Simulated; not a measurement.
# Au4Ag4Li4, a composed functional: a self-consistent calculation at fixed positions

Program: an electronic-structure code (development build), plane waves with its own PAW datasets. The cell is a known structure type with other elements put in, at an estimated volume. It was generated, and needn't be a real material.

## Input

Lengths are in Å, energies in eV and positions fractional. Keys for the starting density, mixing and convergence are left out.

```yaml
crystal:
  lattice:
    - [7.001653, 0.0, 0.0]
    - [0.0, 4.1829, 0.0]
    - [0.0, 0.0, 7.604121]
  atoms:
    - { symbol: Au, position: [0.2486, 0.25, 0.8934] }
    - { symbol: Au, position: [0.2514, 0.75, 0.3934] }
    - { symbol: Au, position: [0.7486, 0.25, 0.6066] }
    - { symbol: Au, position: [0.7514, 0.75, 0.1066] }
    - { symbol: Ag, position: [0.0134, 0.25, 0.1947] }
    - { symbol: Ag, position: [0.4866, 0.75, 0.6947] }
    - { symbol: Ag, position: [0.5134, 0.25, 0.3053] }
    - { symbol: Ag, position: [0.9866, 0.75, 0.8053] }
    - { symbol: Li, position: [0.1567, 0.25, 0.5751] }
    - { symbol: Li, position: [0.3433, 0.75, 0.0751] }
    - { symbol: Li, position: [0.6567, 0.25, 0.9249] }
    - { symbol: Li, position: [0.8433, 0.75, 0.4249] }
kpoints:
  mp_grid: { grid: [3, 4, 3], shift: [0.5, 0.5, 0.5] }
magnetization:
  spin_polarized: false
scf:
  occupations: { method: methfessel_paxton, width: 0.0142 }
  lower_state_search: "off"
hamiltonian:
  pseudopotentials: { kind: paw }
  xc: { exchange: { slater: 0.48, pbe: 0.52 }, correlation: pbe }
basis:
  ecutwfc: 420
```

## Result

- Free energy: -82687.6348 eV per cell, -6890.6362 eV per atom (its zero depends on the PAW datasets)
- Energy extrapolated to zero smearing: -82687.6348 eV per cell
- Valence electrons: 164
- k-points at the start of the run: 8
- Spin: not polarised

Electrons near each atom are the smooth valence density's integral over a sphere (radii in Å: Au 1.40, Ag 1.40, Li 1.40). The spheres may overlap, only waves up to 11 Å⁻¹ are summed, and the values aren't ionic charges.

| Atom | Electrons |
|---|---|
| Au 1 | 17.78 |
| Au 2 | 17.78 |
| Au 3 | 17.78 |
| Au 4 | 17.78 |
| Ag 5 | 17.92 |
| Ag 6 | 17.92 |
| Ag 7 | 17.92 |
| Ag 8 | 17.92 |
| Li 9 | 2.87 |
| Li 10 | 2.87 |
| Li 11 | 2.87 |
| Li 12 | 2.87 |

Long-wave Fourier components of the smooth valence density, as its integral over the cell times exp(-iG·r), in electrons:

| h k l | d, Å | Re | Im |
|---|---|---|---|
| 1 0 1 | 5.151 | 17.9 | 0.00 |
| 1 0 -1 | 5.151 | 17.9 | 0.00 |
| 0 0 2 | 3.802 | -27.0 | 0.00 |
| 0 1 1 | 3.665 | -16.1 | 0.00 |
| 0 1 -1 | 3.665 | 16.1 | 0.00 |
| 2 0 0 | 3.501 | -0.96 | 0.00 |
| 1 0 2 | 3.341 | 41.5 | 0.00 |
| 1 0 -2 | 3.341 | -41.5 | 0.00 |
| 1 1 1 | 3.247 | -35.0 | 0.00 |
| 1 1 -1 | 3.247 | -35.0 | 0.00 |
| 1 -1 1 | 3.247 | 35.0 | 0.00 |
| 1 -1 -1 | 3.247 | 35.0 | 0.00 |
| 2 0 1 | 3.180 | -4.57 | 0.00 |
| 2 0 -1 | 3.180 | 4.57 | 0.00 |

This state isn't known to be the ground state.
